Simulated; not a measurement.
# YbMn2Sb2, PBE: a self-consistent calculation at fixed positions

Program: an electronic-structure code (development build), plane waves with its own PAW datasets. The cell is strained, with displaced atoms. It was generated, and needn't be a real material.

## Input

Lengths are in Å, energies in eV and positions fractional. Keys for the starting density, mixing and convergence are left out.

```yaml
crystal:
  lattice:
    - [4.25427, -0.075751, 0.074347]
    - [-2.192737, 3.910577, -0.087016]
    - [0.122306, -0.094679, 7.322335]
  atoms:
    - { symbol: Yb, position: [0.019601, 0.023098, 0.998686] }
    - { symbol: Mn, position: [0.312435, 0.651098, 0.626803] }
    - { symbol: Mn, position: [0.730608, 0.426419, 0.364053] }
    - { symbol: Sb, position: [0.307283, 0.68725, 0.255293] }
    - { symbol: Sb, position: [0.739971, 0.361405, 0.726164] }
kpoints:
  mp_grid: { grid: [5, 5, 3], shift: [0.5, 0.0, 0.5] }
magnetization:
  spin_polarized: true
scf:
  occupations: { method: fermi_dirac }
hamiltonian:
  pseudopotentials: { kind: paw }
  xc: pbe
basis:
  ecutwfc: 420
```

## Result

- Free energy: -34561.1999 eV per cell, -6912.2400 eV per atom (its zero depends on the PAW datasets)
- Energy extrapolated to zero smearing: -34561.1225 eV per cell
- Valence electrons: 84
- k-points at the start of the run: 38
- Spin: collinear
- Total spin moment of the cell: about 0.0 μB

Electrons near each atom are the smooth valence density's integral over a sphere (radii in Å: Yb 1.40, Mn 1.40, Sb 1.40). The spheres may overlap, only waves up to 11 Å⁻¹ are summed, and the values aren't ionic charges. The spin moments are the program's own, from other spheres that don't overlap.

| Atom | Electrons | Spin moment, μB |
|---|---|---|
| Yb 1 | 22.00 | 0.00 |
| Mn 2 | 14.44 | -3.20 |
| Mn 3 | 14.42 | 3.23 |
| Sb 4 | 13.47 | -0.01 |
| Sb 5 | 13.49 | 0.01 |

Long-wave Fourier components of the smooth valence density, as its integral over the cell times exp(-iG·r), in electrons:

| h k l | d, Å | Re | Im |
|---|---|---|---|
| 0 0 1 | 7.317 | 0.73 | -0.51 |
| 0 1 0 | 3.870 | -10.1 | 3.35 |
| 1 -1 0 | 3.780 | -6.98 | -0.76 |
| 1 0 0 | 3.673 | 8.10 | -0.82 |
| 0 0 2 | 3.659 | -3.81 | -2.18 |
| 0 1 -1 | 3.457 | 23.3 | -5.34 |
| 1 -1 1 | 3.418 | 24.3 | 0.33 |
| 0 1 1 | 3.386 | 35.8 | -4.24 |
| 1 0 1 | 3.306 | 18.1 | -2.38 |
| 1 -1 -1 | 3.303 | 26.3 | 2.55 |
| 1 0 -1 | 3.260 | 23.8 | -4.20 |
| 0 1 -2 | 2.692 | 14.8 | -2.01 |
| 1 -1 2 | 2.686 | 42.5 | 4.71 |
| 0 1 2 | 2.626 | 33.8 | -4.64 |

This state isn't known to be the ground state.
